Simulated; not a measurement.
# S2O7Na4, a composed functional: a self-consistent calculation at fixed positions

Program: an electronic-structure code (development build), plane waves with its own PAW datasets. The cell is a crystal's, with a point defect. It was generated, and needn't be a real material.

## Input

Lengths are in Å, energies in eV and positions fractional. Keys for the starting density, mixing and convergence are left out.

```yaml
crystal:
  lattice:
    - [-2.855068, -0.063897, 4.647728]
    - [3.104271, -0.186363, 4.797278]
    - [2.853268, 6.132347, -0.080236]
  atoms:
    - { symbol: S, position: [0.142387, 0.118225, 0.248437] }
    - { symbol: S, position: [0.866822, 0.850334, 0.750131] }
    - { symbol: O, position: [0.306638, 0.121404, 0.113138] }
    - { symbol: O, position: [0.156816, 0.295817, 0.394445] }
    - { symbol: O, position: [0.823256, 0.240506, 0.10562] }
    - { symbol: O, position: [0.681642, 0.864238, 0.882961] }
    - { symbol: O, position: [0.846915, 0.704376, 0.606339] }
    - { symbol: O, position: [0.752302, 0.186575, 0.607105] }
    - { symbol: O, position: [0.212559, 0.718031, 0.927809] }
    - { symbol: Na, position: [0.414897, 0.452465, 0.246554] }
    - { symbol: Na, position: [0.808812, 0.825818, 0.237467] }
    - { symbol: Na, position: [0.558479, 0.567769, 0.758101] }
    - { symbol: Na, position: [0.208026, 0.181543, 0.762235] }
kpoints:
  mp_grid: { grid: [4, 4, 3], shift: [0.0, 0.5, 0.5] }
magnetization:
  spin_polarized: false
scf:
  occupations: { method: fermi_dirac }
  lower_state_search: "off"
hamiltonian:
  pseudopotentials: { kind: paw }
  xc: { exchange: { rpw86: 0.4, b88: 0.6 }, correlation: pbe }
basis:
  ecutwfc: 420
```

## Result

- Free energy: -11779.6190 eV per cell, -906.1245 eV per atom (its zero depends on the PAW datasets)
- Energy extrapolated to zero smearing: -11779.6190 eV per cell
- Valence electrons: 90
- k-points at the start of the run: 24
- Spin: not polarised

Electrons near each atom are the smooth valence density's integral over a sphere (radii in Å: S 1.32, O 0.95, Na 1.40). The spheres may overlap, only waves up to 11 Å⁻¹ are summed, and the values aren't ionic charges.

| Atom | Electrons |
|---|---|
| S 1 | 8.64 |
| S 2 | 8.73 |
| O 3 | 6.04 |
| O 4 | 5.85 |
| O 5 | 5.89 |
| O 6 | 5.94 |
| O 7 | 6.02 |
| O 8 | 5.65 |
| O 9 | 5.69 |
| Na 10 | 8.49 |
| Na 11 | 8.36 |
| Na 12 | 8.38 |
| Na 13 | 8.42 |

Long-wave Fourier components of the smooth valence density, as its integral over the cell times exp(-iG·r), in electrons:

| h k l | d, Å | Re | Im |
|---|---|---|---|
| 0 0 1 | 6.184 | 6.65 | 2.45 |
| 0 1 0 | 4.860 | 3.66 | -3.79 |
| 1 1 0 | 4.713 | -6.78 | 2.28 |
| 0 1 1 | 4.654 | -5.91 | 4.61 |
| 1 0 0 | 4.583 | 1.71 | 2.99 |
| 1 0 -1 | 4.563 | 3.20 | -2.81 |
| 1 1 -1 | 3.842 | -2.28 | -2.61 |
| 1 1 1 | 3.662 | 11.0 | -1.03 |
| 0 1 -1 | 3.318 | 13.7 | 4.37 |
| 1 0 1 | 3.170 | -10.2 | -6.45 |
| 1 0 -2 | 3.151 | -6.05 | 2.51 |
| 0 1 2 | 3.126 | -5.29 | -3.84 |
| 0 0 2 | 3.092 | -23.2 | -4.74 |
| 1 -1 -1 | 2.975 | -5.93 | 2.18 |

This state isn't known to be the ground state.
